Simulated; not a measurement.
# NaPb3, PBEsol: a self-consistent calculation at fixed positions

Program: an electronic-structure code (development build), plane waves with its own PAW datasets. The cell matches entry 1539524 of the Crystallography Open Database, at 0.999 times its volume per atom.

## Input

Lengths are in Å, energies in eV and positions fractional. Keys for the starting density, mixing and convergence are left out.

```yaml
crystal:
  lattice:
    - [4.882399, 0.0, 0.0]
    - [0.0, 4.882399, 0.0]
    - [0.0, 0.0, 4.882399]
  atoms:
    - { symbol: Na, position: [0.0, 0.0, 0.0] }
    - { symbol: Pb, position: [0.0, 0.5, 0.5] }
    - { symbol: Pb, position: [0.5, 0.0, 0.5] }
    - { symbol: Pb, position: [0.5, 0.5, 0.0] }
kpoints:
  mp_grid: { grid: [4, 4, 4], shift: [0.5, 0.5, 0.5] }
magnetization:
  spin_polarized: false
scf:
  occupations: { method: fermi_dirac, width: 0.0416 }
  lower_state_search: "off"
hamiltonian:
  pseudopotentials: { kind: paw }
  xc: pbesol
basis:
  ecutwfc: 420
```

## Result

- Free energy: -36741.0403 eV per cell, -9185.2601 eV per atom (its zero depends on the PAW datasets)
- Energy extrapolated to zero smearing: -36741.0191 eV per cell
- Valence electrons: 51
- k-points at the start of the run: 4
- Spin: not polarised

Electrons near each atom are the smooth valence density's integral over a sphere (radii in Å: Na 1.40, Pb 1.40). The spheres may overlap, only waves up to 11 Å⁻¹ are summed, and the values aren't ionic charges.

| Atom | Electrons |
|---|---|
| Na 1 | 8.28 |
| Pb 2 | 11.99 |
| Pb 3 | 11.99 |
| Pb 4 | 11.99 |

Long-wave Fourier components of the smooth valence density, as its integral over the cell times exp(-iG·r), in electrons:

| h k l | d, Å | Re | Im |
|---|---|---|---|
| 0 0 1 | 4.882 | -2.96 | 0.00 |
| 0 1 0 | 4.882 | -2.96 | 0.00 |
| 1 0 0 | 4.882 | -2.96 | 0.00 |
| 0 1 1 | 3.452 | -1.57 | 0.00 |
| 0 1 -1 | 3.452 | -1.57 | 0.00 |
| 1 0 1 | 3.452 | -1.57 | 0.00 |
| 1 0 -1 | 3.452 | -1.57 | 0.00 |
| 1 1 0 | 3.452 | -1.57 | 0.00 |
| 1 -1 0 | 3.452 | -1.57 | 0.00 |
| 1 1 1 | 2.819 | 27.3 | 0.00 |
| 1 1 -1 | 2.819 | 27.3 | 0.00 |
| 1 -1 1 | 2.819 | 27.3 | 0.00 |
| 1 -1 -1 | 2.819 | 27.3 | 0.00 |
| 0 0 2 | 2.441 | 23.4 | 0.00 |

This state isn't known to be the ground state.
